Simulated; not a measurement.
# BrSr2N, a composed functional: a self-consistent calculation at fixed positions

Program: an electronic-structure code (development build), plane waves with its own PAW datasets. The cell is a crystal's, with a point defect. It was generated, and needn't be a real material.

## Input

Lengths are in Å, energies in eV and positions fractional. Keys for the starting density, mixing and convergence are left out.

```yaml
crystal:
  lattice:
    - [3.972973, 0.006548, 0.042402]
    - [-1.980816, 3.467928, -0.064649]
    - [0.07471, -2.407, 7.552455]
  atoms:
    - { symbol: Br, position: [0.137444, 0.35164, 0.684082] }
    - { symbol: Sr, position: [0.795889, 0.53004, 0.303292] }
    - { symbol: "N", position: [0.441321, 0.045462, 0.465971] }
    - { symbol: Sr, position: [0.946296, 0.913287, 0.00561] }
kpoints:
  mp_grid: { grid: [5, 6, 3], shift: [0.5, 0.5, 0.5] }
magnetization:
  spin_polarized: false
scf:
  occupations: { method: cold, width: 0.1177 }
  lower_state_search: "off"
hamiltonian:
  pseudopotentials: { kind: paw }
  xc:
    exchange: { pbe: { weight: 1.0, kappa: 0.74, mu: 0.1705 } }
    correlation: lda
basis:
  ecutwfc: 420
```

## Result

- Free energy: -10294.7314 eV per cell, -2573.6829 eV per atom (its zero depends on the PAW datasets)
- Energy extrapolated to zero smearing: -10294.7329 eV per cell
- Valence electrons: 32
- k-points at the start of the run: 45
- Spin: not polarised

Electrons near each atom are the smooth valence density's integral over a sphere (radii in Å: Br 1.40, Sr 1.40, N 1.02). The spheres may overlap, only waves up to 11 Å⁻¹ are summed, and the values aren't ionic charges.

| Atom | Electrons |
|---|---|
| Br 1 | 6.01 |
| Sr 2 | 8.24 |
| N 3 | 4.48 |
| Sr 4 | 8.10 |

Long-wave Fourier components of the smooth valence density, as the integral over the cell of the density times exp(-iG·r), in electrons:

| h k l | d, Å | Re | Im |
|---|---|---|---|
| 0 0 1 | 7.521 | -1.56 | -3.74 |
| 0 0 2 | 3.760 | 2.01 | 1.98 |
| 0 1 -1 | 3.443 | 0.02 | 2.51 |
| 1 0 0 | 3.416 | 5.16 | 2.70 |
| 1 -1 0 | 3.387 | 2.26 | -5.20 |
| 1 -1 1 | 3.321 | -0.70 | 3.29 |
| 1 0 -1 | 3.296 | 0.09 | 1.03 |
| 0 1 0 | 3.294 | 0.74 | 0.06 |
| 0 1 -2 | 2.989 | 13.1 | 2.84 |
| 1 0 1 | 2.953 | 12.0 | 3.12 |
| 1 -1 -1 | 2.899 | 14.1 | 0.12 |
| 1 -1 2 | 2.778 | 6.94 | -2.87 |
| 1 0 -2 | 2.734 | 2.46 | 0.30 |
| 0 1 1 | 2.718 | 4.79 | 5.18 |

This state isn't known to be the ground state.
